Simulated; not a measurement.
# PtK2Cl6, r2SCAN: a self-consistent calculation at fixed positions

Program: an electronic-structure code (development build), plane waves with its own PAW datasets. The cell matches entry 2105523 of the Crystallography Open Database, at 1.032 times its volume per atom.

## Input

Lengths are in Å, energies in eV and positions fractional. Keys for the starting density, mixing and convergence are left out.

```yaml
crystal:
  lattice:
    - [0.0, 4.92904787, 4.92904787]
    - [4.92904787, 0.0, 4.92904787]
    - [4.92904787, 4.92904787, 0.0]
  atoms:
    - { symbol: Pt, position: [0.0, 0.0, 0.0] }
    - { symbol: K, position: [0.25, 0.25, 0.25] }
    - { symbol: K, position: [0.75, 0.75, 0.75] }
    - { symbol: Cl, position: [0.7632, 0.2368, 0.2368] }
    - { symbol: Cl, position: [0.2368, 0.7632, 0.2368] }
    - { symbol: Cl, position: [0.2368, 0.7632, 0.7632] }
    - { symbol: Cl, position: [0.7632, 0.2368, 0.7632] }
    - { symbol: Cl, position: [0.2368, 0.2368, 0.7632] }
    - { symbol: Cl, position: [0.7632, 0.7632, 0.2368] }
kpoints:
  mp_grid: { grid: [3, 3, 3], shift: [0.0, 0.0, 0.0] }
magnetization:
  spin_polarized: false
scf:
  occupations: { method: tetrahedron }
  lower_state_search: "off"
hamiltonian:
  pseudopotentials: { kind: paw }
  xc: r2scan
basis:
  ecutwfc: 500
```

## Result

- Free energy: -22135.9893 eV per cell, -2459.5544 eV per atom (its zero depends on the PAW datasets)
- Valence electrons: 78
- k-points at the start of the run: 4
- Spin: not polarised

Electrons near each atom are the smooth valence density's integral over a sphere (radii in Å: Pt 1.40, K 1.40, Cl 1.28). The spheres may overlap, only waves up to 11 Å⁻¹ are summed, and the values aren't ionic charges.

| Atom | Electrons |
|---|---|
| Pt 1 | 17.13 |
| K 2 | 7.78 |
| K 3 | 7.78 |
| Cl 4 | 6.24 |
| Cl 5 | 6.24 |
| Cl 6 | 6.24 |
| Cl 7 | 6.24 |
| Cl 8 | 6.24 |
| Cl 9 | 6.24 |

Long-wave Fourier components of the smooth valence density, as its integral over the cell times exp(-iG·r), in electrons:

| h k l | d, Å | Re | Im |
|---|---|---|---|
| 0 1 0 | 5.692 | 18.2 | 0.00 |
| 1 0 0 | 5.692 | 18.2 | 0.00 |
| 1 1 1 | 5.692 | 18.2 | 0.00 |
| 0 0 1 | 5.692 | 18.2 | 0.00 |
| 0 1 1 | 4.929 | 11.7 | 0.00 |
| 1 0 1 | 4.929 | 11.7 | 0.00 |
| 1 1 0 | 4.929 | 11.7 | 0.00 |
| 1 -1 0 | 3.485 | 15.0 | 0.00 |
| 0 1 -1 | 3.485 | 15.0 | 0.00 |
| 1 0 -1 | 3.485 | 15.0 | 0.00 |
| 1 2 1 | 3.485 | 15.0 | 0.00 |
| 2 1 1 | 3.485 | 15.0 | 0.00 |
| 1 1 2 | 3.485 | 15.0 | 0.00 |
| 0 2 1 | 2.972 | 10.1 | 0.00 |

This state isn't known to be the ground state.
